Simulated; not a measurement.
# Ru2Sn8Mg2, PBE: a self-consistent calculation at fixed positions

Program: an electronic-structure code (development build), plane waves with its own PAW datasets. The cell is strained, with displaced atoms. It was generated, and needn't be a real material.

## Input

Lengths are in Å, energies in eV and positions fractional. Keys for the starting density, mixing and convergence are left out.

```yaml
crystal:
  lattice:
    - [0.044088, 6.695293, 0.026961]
    - [6.775904, 0.044088, -0.002348]
    - [3.411941, 3.347351, -5.542183]
  atoms:
    - { symbol: Ru, position: [0.280287, 0.242754, 0.494497] }
    - { symbol: Ru, position: [0.737412, 0.752116, 0.511721] }
    - { symbol: Sn, position: [0.719038, 0.504982, 0.268523] }
    - { symbol: Sn, position: [0.498568, 0.020741, 0.271518] }
    - { symbol: Sn, position: [0.030521, 0.180285, 0.269181] }
    - { symbol: Sn, position: [0.215706, 0.722529, 0.291643] }
    - { symbol: Sn, position: [0.784254, 0.313782, 0.713429] }
    - { symbol: Sn, position: [0.990228, 0.794929, 0.687088] }
    - { symbol: Sn, position: [0.444896, 0.977467, 0.75321] }
    - { symbol: Sn, position: [0.287138, 0.448608, 0.767016] }
    - { symbol: Mg, position: [0.992089, 0.981683, 0.999017] }
    - { symbol: Mg, position: [0.469516, 0.480785, 0.011051] }
kpoints:
  mp_grid: { grid: [3, 3, 3], shift: [0.0, 0.5, 0.5] }
magnetization:
  spin_polarized: false
scf:
  occupations: { method: fermi_dirac }
  lower_state_search: "off"
hamiltonian:
  pseudopotentials: { kind: paw }
  xc: pbe
basis:
  ecutwfc: 420
```

## Result

- Free energy: -63798.9183 eV per cell, -5316.5765 eV per atom (its zero depends on the PAW datasets)
- Energy extrapolated to zero smearing: -63798.8608 eV per cell
- Valence electrons: 164
- k-points at the start of the run: 14
- Spin: not polarised

Electrons near each atom are the smooth valence density's integral over a sphere (radii in Å: Ru 1.40, Sn 1.40, Mg 1.40). The spheres may overlap, only waves up to 11 Å⁻¹ are summed, and the values aren't ionic charges.

| Atom | Electrons |
|---|---|
| Ru 1 | 15.21 |
| Ru 2 | 15.20 |
| Sn 3 | 12.28 |
| Sn 4 | 12.41 |
| Sn 5 | 12.41 |
| Sn 6 | 12.38 |
| Sn 7 | 12.30 |
| Sn 8 | 12.39 |
| Sn 9 | 12.37 |
| Sn 10 | 12.35 |
| Mg 11 | 9.10 |
| Mg 12 | 9.21 |

Long-wave Fourier components of the smooth valence density, as its integral over the cell times exp(-iG·r), in electrons:

| h k l | d, Å | Re | Im |
|---|---|---|---|
| 0 1 1 | 5.786 | -2.20 | -6.93 |
| 0 1 0 | 5.782 | 2.88 | -1.89 |
| 1 0 0 | 5.755 | -3.11 | -6.54 |
| 1 0 1 | 5.714 | -1.95 | -3.48 |
| 0 0 1 | 5.554 | -22.9 | -0.61 |
| 1 1 1 | 4.794 | 12.1 | -1.57 |
| 1 -1 0 | 4.731 | 17.4 | -10.8 |
| 1 1 0 | 3.638 | -3.84 | -0.46 |
| 1 1 2 | 3.620 | -4.30 | 9.22 |
| 1 -1 -1 | 3.613 | -3.30 | 6.33 |
| 1 -1 1 | 3.591 | -2.35 | 6.95 |
| 0 2 1 | 3.388 | 10.8 | 1.70 |
| 2 0 1 | 3.347 | 9.40 | -0.50 |
| 1 0 -1 | 3.251 | -1.26 | -3.09 |

This state isn't known to be the ground state.
